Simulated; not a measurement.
# Pt8Y4, PBE: a self-consistent calculation at fixed positions

Program: an electronic-structure code (development build), plane waves with its own PAW datasets. The cell is strained, with displaced atoms. It was generated, and needn't be a real material.

## Input

Lengths are in Å, energies in eV and positions fractional. Keys for the starting density, mixing and convergence are left out.

```yaml
crystal:
  lattice:
    - [-3.752525, 0.100901, 3.742615]
    - [3.75265, -0.037502, 3.74274]
    - [-0.138404, 7.52547, 0.063399]
  atoms:
    - { symbol: Pt, position: [0.978773, 0.235429, 0.646081] }
    - { symbol: Pt, position: [0.45819, 0.723833, 0.103976] }
    - { symbol: Pt, position: [0.265838, 0.471421, 0.87765] }
    - { symbol: Pt, position: [0.773078, 0.042874, 0.371039] }
    - { symbol: Pt, position: [0.249157, 0.023235, 0.352756] }
    - { symbol: Pt, position: [0.769769, 0.479171, 0.848591] }
    - { symbol: Pt, position: [0.996474, 0.791836, 0.601085] }
    - { symbol: Pt, position: [0.568633, 0.24892, 0.091595] }
    - { symbol: "Y", position: [0.01566, 0.037194, 0.981074] }
    - { symbol: "Y", position: [0.496017, 0.452909, 0.49323] }
    - { symbol: "Y", position: [0.047458, 0.514907, 0.247918] }
    - { symbol: "Y", position: [0.499441, 0.988352, 0.739362] }
kpoints:
  mp_grid: { grid: [4, 4, 3], shift: [0.0, 0.5, 0.5] }
magnetization:
  spin_polarized: false
scf:
  occupations: { method: fermi_dirac }
  lower_state_search: "off"
hamiltonian:
  pseudopotentials: { kind: paw }
  xc: pbe
basis:
  ecutwfc: 420
```

## Result

- Free energy: -115586.5526 eV per cell, -9632.2127 eV per atom (its zero depends on the PAW datasets)
- Energy extrapolated to zero smearing: -115586.4500 eV per cell
- Valence electrons: 188
- k-points at the start of the run: 24
- Spin: not polarised

Electrons near each atom are the smooth valence density's integral over a sphere (radii in Å: Pt 1.40, Y 1.40). The spheres may overlap, only waves up to 11 Å⁻¹ are summed, and the values aren't ionic charges.

| Atom | Electrons |
|---|---|
| Pt 1 | 17.70 |
| Pt 2 | 17.31 |
| Pt 3 | 17.41 |
| Pt 4 | 17.32 |
| Pt 5 | 17.28 |
| Pt 6 | 17.59 |
| Pt 7 | 17.35 |
| Pt 8 | 17.37 |
| Y 9 | 9.15 |
| Y 10 | 9.03 |
| Y 11 | 9.08 |
| Y 12 | 9.04 |

Long-wave Fourier components of the smooth valence density, as its integral over the cell times exp(-iG·r), in electrons:

| h k l | d, Å | Re | Im |
|---|---|---|---|
| 0 0 1 | 7.521 | 3.23 | 4.35 |
| 0 1 0 | 5.300 | 2.83 | -14.6 |
| 1 0 0 | 5.297 | 4.03 | 1.03 |
| 1 0 1 | 4.410 | -33.0 | 17.3 |
| 0 1 -1 | 4.361 | -30.4 | 19.5 |
| 0 1 1 | 4.304 | -24.4 | -23.1 |
| 1 0 -1 | 4.255 | -21.6 | -23.0 |
| 0 0 2 | 3.760 | 0.93 | 2.44 |
| 1 -1 0 | 3.751 | -3.24 | 2.59 |
| 1 1 0 | 3.742 | 18.9 | 0.96 |
| 1 -1 1 | 3.407 | -6.72 | 10.4 |
| 1 1 1 | 3.373 | 6.16 | -9.05 |
| 1 1 -1 | 3.328 | -3.01 | 0.31 |
| 1 -1 -1 | 3.308 | -6.42 | 0.30 |

This state isn't known to be the ground state.
